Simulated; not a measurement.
# LuNa3, r2SCAN: a self-consistent calculation at fixed positions

Program: an electronic-structure code (development build), plane waves with its own PAW datasets. The cell is a known structure type with other elements put in, at an estimated volume. It was generated, and needn't be a real material.

## Input

Lengths are in Å, energies in eV and positions fractional. Keys for the starting density, mixing and convergence are left out.

```yaml
crystal:
  lattice:
    - [4.494962, 0.0, 0.0]
    - [0.0, 4.494962, 0.0]
    - [0.0, 0.0, 4.494962]
  atoms:
    - { symbol: Lu, position: [0.0, 0.0, 0.0] }
    - { symbol: Na, position: [0.0, 0.5, 0.5] }
    - { symbol: Na, position: [0.5, 0.0, 0.5] }
    - { symbol: Na, position: [0.5, 0.5, 0.0] }
kpoints:
  mp_grid: { grid: [4, 4, 4], shift: [0.0, 0.0, 0.0] }
magnetization:
  spin_polarized: false
scf:
  occupations: { method: fermi_dirac }
  lower_state_search: "off"
hamiltonian:
  pseudopotentials: { kind: paw }
  xc: r2scan
basis:
  ecutwfc: 500
```

## Result

- Free energy: -19206.6339 eV per cell, -4801.6585 eV per atom (its zero depends on the PAW datasets)
- Energy extrapolated to zero smearing: -19206.5897 eV per cell
- Valence electrons: 52
- k-points at the start of the run: 10
- Spin: not polarised

Electrons near each atom are the smooth valence density's integral over a sphere (radii in Å: Lu 1.40, Na 1.40). The spheres may overlap, only waves up to 11 Å⁻¹ are summed, and the values aren't ionic charges.

| Atom | Electrons |
|---|---|
| Lu 1 | 22.78 |
| Na 2 | 8.50 |
| Na 3 | 8.50 |
| Na 4 | 8.50 |

Long-wave Fourier components of the smooth valence density, as its integral over the cell times exp(-iG·r), in electrons:

| h k l | d, Å | Re | Im |
|---|---|---|---|
| 0 0 1 | 4.495 | 12.9 | 0.00 |
| 0 1 0 | 4.495 | 12.9 | 0.00 |
| 1 0 0 | 4.495 | 12.9 | 0.00 |
| 0 1 1 | 3.178 | 10.8 | 0.00 |
| 0 1 -1 | 3.178 | 10.8 | 0.00 |
| 1 0 1 | 3.178 | 10.8 | 0.00 |
| 1 0 -1 | 3.178 | 10.8 | 0.00 |
| 1 1 0 | 3.178 | 10.8 | 0.00 |
| 1 -1 0 | 3.178 | 10.8 | 0.00 |
| 1 1 1 | 2.595 | 34.2 | 0.00 |
| 1 1 -1 | 2.595 | 34.2 | 0.00 |
| 1 -1 1 | 2.595 | 34.2 | 0.00 |
| 1 -1 -1 | 2.595 | 34.2 | 0.00 |
| 0 0 2 | 2.248 | 31.5 | 0.00 |

This state isn't known to be the ground state.
